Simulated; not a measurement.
# Li6P2O8, PBE: a self-consistent calculation at fixed positions

Program: an electronic-structure code (development build), plane waves with its own PAW datasets. The cell matches entry 9012500 of the Crystallography Open Database, at 1.028 times its volume per atom.

## Input

Lengths are in Å, energies in eV and positions fractional. Keys for the starting density, mixing and convergence are left out.

```yaml
crystal:
  lattice:
    - [6.171272, 0.0, 0.0]
    - [0.0, 5.287615, 0.0]
    - [0.0, 0.0, 4.900081]
  atoms:
    - { symbol: Li, position: [0.2481, 0.3277, 0.986] }
    - { symbol: Li, position: [0.2519, 0.6723, 0.486] }
    - { symbol: Li, position: [0.7519, 0.3277, 0.986] }
    - { symbol: Li, position: [0.7481, 0.6723, 0.486] }
    - { symbol: Li, position: [0.5, 0.8428, 0.9893] }
    - { symbol: Li, position: [0.0, 0.1572, 0.4893] }
    - { symbol: P, position: [0.0, 0.8243, 0.0] }
    - { symbol: P, position: [0.5, 0.1757, 0.5] }
    - { symbol: O, position: [0.20777, 0.68676, 0.8961] }
    - { symbol: O, position: [0.29223, 0.31324, 0.3961] }
    - { symbol: O, position: [0.79223, 0.68676, 0.8961] }
    - { symbol: O, position: [0.70777, 0.31324, 0.3961] }
    - { symbol: O, position: [0.0, 0.1052, 0.9004] }
    - { symbol: O, position: [0.5, 0.8948, 0.4004] }
    - { symbol: O, position: [0.5, 0.1814, 0.8172] }
    - { symbol: O, position: [0.0, 0.8186, 0.3172] }
kpoints:
  mp_grid: { grid: [3, 4, 4], shift: [0.0, 0.0, 0.5] }
magnetization:
  spin_polarized: false
scf:
  occupations: { method: fermi_dirac }
  lower_state_search: "off"
hamiltonian:
  pseudopotentials: { kind: paw }
  xc: pbe
basis:
  ecutwfc: 420
```

## Result

- Free energy: -7297.6790 eV per cell, -456.1049 eV per atom (its zero depends on the PAW datasets)
- Energy extrapolated to zero smearing: -7297.6790 eV per cell
- Valence electrons: 76
- k-points at the start of the run: 12
- Spin: not polarised

Electrons near each atom are the smooth valence density's integral over a sphere (radii in Å: Li 1.40, P 1.39, O 0.95). The spheres may overlap, only waves up to 11 Å⁻¹ are summed, and the values aren't ionic charges.

| Atom | Electrons |
|---|---|
| Li 1 | 3.58 |
| Li 2 | 3.58 |
| Li 3 | 3.58 |
| Li 4 | 3.58 |
| Li 5 | 3.32 |
| Li 6 | 3.32 |
| P 7 | 9.42 |
| P 8 | 9.42 |
| O 9 | 5.90 |
| O 10 | 5.90 |
| O 11 | 5.90 |
| O 12 | 5.90 |
| O 13 | 5.90 |
| O 14 | 5.90 |
| O 15 | 5.92 |
| O 16 | 5.92 |

Long-wave Fourier components of the smooth valence density, as its integral over the cell times exp(-iG·r), in electrons:

| h k l | d, Å | Re | Im |
|---|---|---|---|
| 0 1 0 | 5.288 | 5.99 | 0.00 |
| 1 1 0 | 4.015 | 0.00 | 8.91 |
| 1 -1 0 | 4.015 | 0.00 | -8.91 |
| 1 0 1 | 3.837 | 8.96 | -0.36 |
| 1 0 -1 | 3.837 | 8.96 | 0.36 |
| 0 1 1 | 3.594 | 1.14 | 5.88 |
| 0 1 -1 | 3.594 | -1.14 | 5.88 |
| 1 1 1 | 3.106 | 2.16 | -0.58 |
| 1 1 -1 | 3.106 | 2.16 | 0.58 |
| 1 -1 1 | 3.106 | 2.16 | -0.58 |
| 1 -1 -1 | 3.106 | 2.16 | 0.58 |
| 2 0 0 | 3.086 | 1.76 | 0.00 |
| 2 1 0 | 2.665 | 22.0 | 0.00 |
| 2 -1 0 | 2.665 | 22.0 | 0.00 |

This state isn't known to be the ground state.
